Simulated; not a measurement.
# Mn2O6Sr2, r2SCAN: a self-consistent calculation at fixed positions

Program: an electronic-structure code (development build), plane waves with its own PAW datasets. The cell is a known structure type with other elements put in, at an estimated volume. It was generated, and needn't be a real material.

## Input

Lengths are in Å, energies in eV and positions fractional. Keys for the starting density, mixing and convergence are left out.

```yaml
crystal:
  lattice:
    - [0.0, 3.76340838, 3.76340838]
    - [3.76340838, 0.0, 3.76340838]
    - [3.76340838, 3.76340838, 0.0]
  atoms:
    - { symbol: Mn, position: [0.0, 0.0, 0.0], spin: 3.0 }
    - { symbol: Mn, position: [0.5, 0.5, 0.5], spin: -3.0 }
    - { symbol: O, position: [0.75, 0.25, 0.25] }
    - { symbol: O, position: [0.25, 0.75, 0.75] }
    - { symbol: O, position: [0.25, 0.75, 0.25] }
    - { symbol: O, position: [0.75, 0.25, 0.75] }
    - { symbol: O, position: [0.25, 0.25, 0.75] }
    - { symbol: O, position: [0.75, 0.75, 0.25] }
    - { symbol: Sr, position: [0.25, 0.25, 0.25] }
    - { symbol: Sr, position: [0.75, 0.75, 0.75] }
kpoints:
  mp_grid: { grid: [4, 4, 4], shift: [0.0, 0.0, 0.0] }
magnetization:
  spin_polarized: true
scf:
  occupations: { method: fermi_dirac }
hamiltonian:
  pseudopotentials: { kind: paw }
  xc: r2scan
basis:
  ecutwfc: 500
```

## Result

- Free energy: -18340.0332 eV per cell, -1834.0033 eV per atom (its zero depends on the PAW datasets)
- Energy extrapolated to zero smearing: -18340.0317 eV per cell
- Valence electrons: 86
- k-points at the start of the run: 8
- Spin: collinear
- Total spin moment of the cell: about 0.0 μB

Electrons near each atom are the smooth valence density's integral over a sphere (radii in Å: Mn 1.40, O 0.95, Sr 1.40). The spheres may overlap, only waves up to 11 Å⁻¹ are summed, and the values aren't ionic charges. The spin moments are the program's own, from other spheres that don't overlap.

| Atom | Electrons | Spin moment, μB |
|---|---|---|
| Mn 1 | 15.99 | 2.36 |
| Mn 2 | 15.99 | -2.36 |
| O 3 | 5.79 | 0.00 |
| O 4 | 5.79 | 0.00 |
| O 5 | 5.79 | 0.00 |
| O 6 | 5.79 | 0.00 |
| O 7 | 5.79 | 0.00 |
| O 8 | 5.79 | 0.00 |
| Sr 9 | 8.13 | 0.00 |
| Sr 10 | 8.13 | 0.00 |

Long-wave Fourier components of the smooth valence density, as its integral over the cell times exp(-iG·r), in electrons:

| h k l | d, Å | Re | Im |
|---|---|---|---|
| 1 1 0 | 3.763 | 21.1 | 0.00 |
| 0 1 1 | 3.763 | 21.1 | 0.00 |
| 1 0 1 | 3.763 | 21.1 | 0.00 |
| 1 -1 0 | 2.661 | 18.4 | 0.00 |
| 1 2 1 | 2.661 | 18.4 | 0.00 |
| 2 1 1 | 2.661 | 18.4 | 0.00 |
| 0 1 -1 | 2.661 | 18.4 | 0.00 |
| 1 0 -1 | 2.661 | 18.4 | 0.00 |
| 1 1 2 | 2.661 | 18.4 | 0.00 |
| 0 2 0 | 2.173 | -9.93 | 0.00 |
| 2 0 0 | 2.173 | -9.93 | 0.00 |
| 2 2 2 | 2.173 | -9.93 | 0.00 |
| 0 0 2 | 2.173 | -9.93 | 0.00 |
| 2 2 0 | 1.882 | 34.4 | 0.00 |

This state isn't known to be the ground state.
